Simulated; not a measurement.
# Cs2I2Ag2Br2, a composed functional: a self-consistent calculation at fixed positions

Program: an electronic-structure code (development build), plane waves with its own PAW datasets. The cell is a known structure type with other elements put in, then strained and with its atoms displaced. It was generated, and needn't be a real material.

## Input

Lengths are in Å, energies in eV and positions fractional. Keys for the starting density, mixing and convergence are left out.

```yaml
crystal:
  lattice:
    - [4.922425, 0.076712, 0.039567]
    - [2.336872, -8.027001, 0.014059]
    - [-0.062558, -0.005584, -7.589203]
  atoms:
    - { symbol: Cs, position: [0.41178, 0.203453, 0.243539] }
    - { symbol: Cs, position: [0.609534, 0.789853, 0.768939] }
    - { symbol: I, position: [0.306012, 0.399912, 0.760451] }
    - { symbol: I, position: [0.71274, 0.608973, 0.244314] }
    - { symbol: Ag, position: [0.90271, 0.227453, 0.749394] }
    - { symbol: Ag, position: [0.107831, 0.752619, 0.250789] }
    - { symbol: Br, position: [0.033471, 0.007615, 0.516451] }
    - { symbol: Br, position: [0.009325, 0.005225, 0.999494] }
kpoints:
  mp_grid: { grid: [4, 3, 3], shift: [0.5, 0.0, 0.5] }
magnetization:
  spin_polarized: false
scf:
  occupations: { method: fermi_dirac }
  lower_state_search: "off"
hamiltonian:
  pseudopotentials: { kind: paw }
  xc: { exchange: { slater: 0.88, rpbe: 0.12 }, correlation: lyp }
basis:
  ecutwfc: 420
```

## Result

- Free energy: -45765.5863 eV per cell, -5720.6983 eV per atom (its zero depends on the PAW datasets)
- Energy extrapolated to zero smearing: -45765.5863 eV per cell
- Valence electrons: 104
- k-points at the start of the run: 18
- Spin: not polarised

Electrons near each atom are the smooth valence density's integral over a sphere (radii in Å: Cs 1.40, I 1.40, Ag 1.40, Br 1.40). The spheres may overlap, only waves up to 11 Å⁻¹ are summed, and the values aren't ionic charges.

| Atom | Electrons |
|---|---|
| Cs 1 | 6.66 |
| Cs 2 | 6.66 |
| I 3 | 15.07 |
| I 4 | 15.12 |
| Ag 5 | 18.06 |
| Ag 6 | 18.01 |
| Br 7 | 6.11 |
| Br 8 | 6.10 |

Long-wave Fourier components of the smooth valence density, as its integral over the cell times exp(-iG·r), in electrons:

| h k l | d, Å | Re | Im |
|---|---|---|---|
| 0 1 0 | 8.062 | -5.50 | 0.43 |
| 0 0 1 | 7.588 | 2.61 | 0.63 |
| 0 1 1 | 5.529 | 37.7 | 2.20 |
| 0 1 -1 | 5.523 | -39.5 | -1.59 |
| 1 0 0 | 4.747 | 18.5 | -1.12 |
| 1 1 0 | 4.666 | 12.5 | 0.15 |
| 1 0 -1 | 4.054 | -1.58 | 0.57 |
| 0 2 0 | 4.031 | -22.3 | -5.07 |
| 1 1 -1 | 4.002 | -6.04 | -2.01 |
| 1 0 1 | 3.996 | -0.36 | 0.58 |
| 1 1 1 | 3.948 | 4.12 | 3.72 |
| 0 0 2 | 3.794 | -53.3 | 0.61 |
| 1 -1 0 | 3.687 | 14.6 | -0.12 |
| 1 2 0 | 3.575 | 10.6 | -5.76 |

This state isn't known to be the ground state.
